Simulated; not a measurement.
# Ca2Ga2Cu2, PBE: a self-consistent calculation at fixed positions

Program: an electronic-structure code (development build), plane waves with its own PAW datasets. The cell is a known structure type with other elements put in, then strained and with its atoms displaced. It was generated, and needn't be a real material.

## Input

Lengths are in Å, energies in eV and positions fractional. Keys for the starting density, mixing and convergence are left out.

```yaml
crystal:
  lattice:
    - [4.165612, -0.047857, 0.035979]
    - [-2.124251, 3.699022, -0.042796]
    - [0.065847, -0.052422, 8.198428]
  atoms:
    - { symbol: Ca, position: [0.983461, 0.002149, 0.999871] }
    - { symbol: Ca, position: [0.999016, 0.018461, 0.493635] }
    - { symbol: Ga, position: [0.3338, 0.66982, 0.758713] }
    - { symbol: Ga, position: [0.635579, 0.30439, 0.257773] }
    - { symbol: Cu, position: [0.321053, 0.661081, 0.245167] }
    - { symbol: Cu, position: [0.666891, 0.337586, 0.748759] }
kpoints:
  mp_grid: { grid: [5, 5, 3], shift: [0.0, 0.0, 0.0] }
magnetization:
  spin_polarized: false
scf:
  occupations: { method: fermi_dirac }
  lower_state_search: "off"
hamiltonian:
  pseudopotentials: { kind: paw }
  xc: pbe
basis:
  ecutwfc: 420
```

## Result

- Free energy: -24451.9812 eV per cell, -4075.3302 eV per atom (its zero depends on the PAW datasets)
- Energy extrapolated to zero smearing: -24451.9153 eV per cell
- Valence electrons: 84
- k-points at the start of the run: 38
- Spin: not polarised

Electrons near each atom are the smooth valence density's integral over a sphere (radii in Å: Ca 1.40, Ga 1.40, Cu 1.40). The spheres may overlap, only waves up to 11 Å⁻¹ are summed, and the values aren't ionic charges.

| Atom | Electrons |
|---|---|
| Ca 1 | 8.52 |
| Ca 2 | 8.50 |
| Ga 3 | 12.12 |
| Ga 4 | 12.14 |
| Cu 5 | 18.58 |
| Cu 6 | 18.57 |

Long-wave Fourier components of the smooth valence density, as its integral over the cell times exp(-iG·r), in electrons:

| h k l | d, Å | Re | Im |
|---|---|---|---|
| 0 0 1 | 8.197 | 0.49 | -0.35 |
| 0 0 2 | 4.098 | -39.7 | 1.51 |
| 0 1 0 | 3.674 | -11.8 | -1.58 |
| 1 -1 0 | 3.659 | -13.1 | 0.86 |
| 1 0 0 | 3.588 | -13.3 | -0.95 |
| 0 1 -1 | 3.369 | -8.70 | 3.59 |
| 1 -1 1 | 3.367 | 9.48 | 1.73 |
| 0 1 1 | 3.337 | 8.21 | 0.47 |
| 1 -1 -1 | 3.315 | -9.90 | 0.93 |
| 1 0 1 | 3.297 | -11.5 | -0.49 |
| 1 0 -1 | 3.278 | 11.3 | -0.98 |
| 1 -1 2 | 2.758 | 33.4 | 1.94 |
| 0 1 -2 | 2.753 | 31.4 | -0.24 |
| 0 0 3 | 2.732 | -1.05 | -0.63 |

This state isn't known to be the ground state.
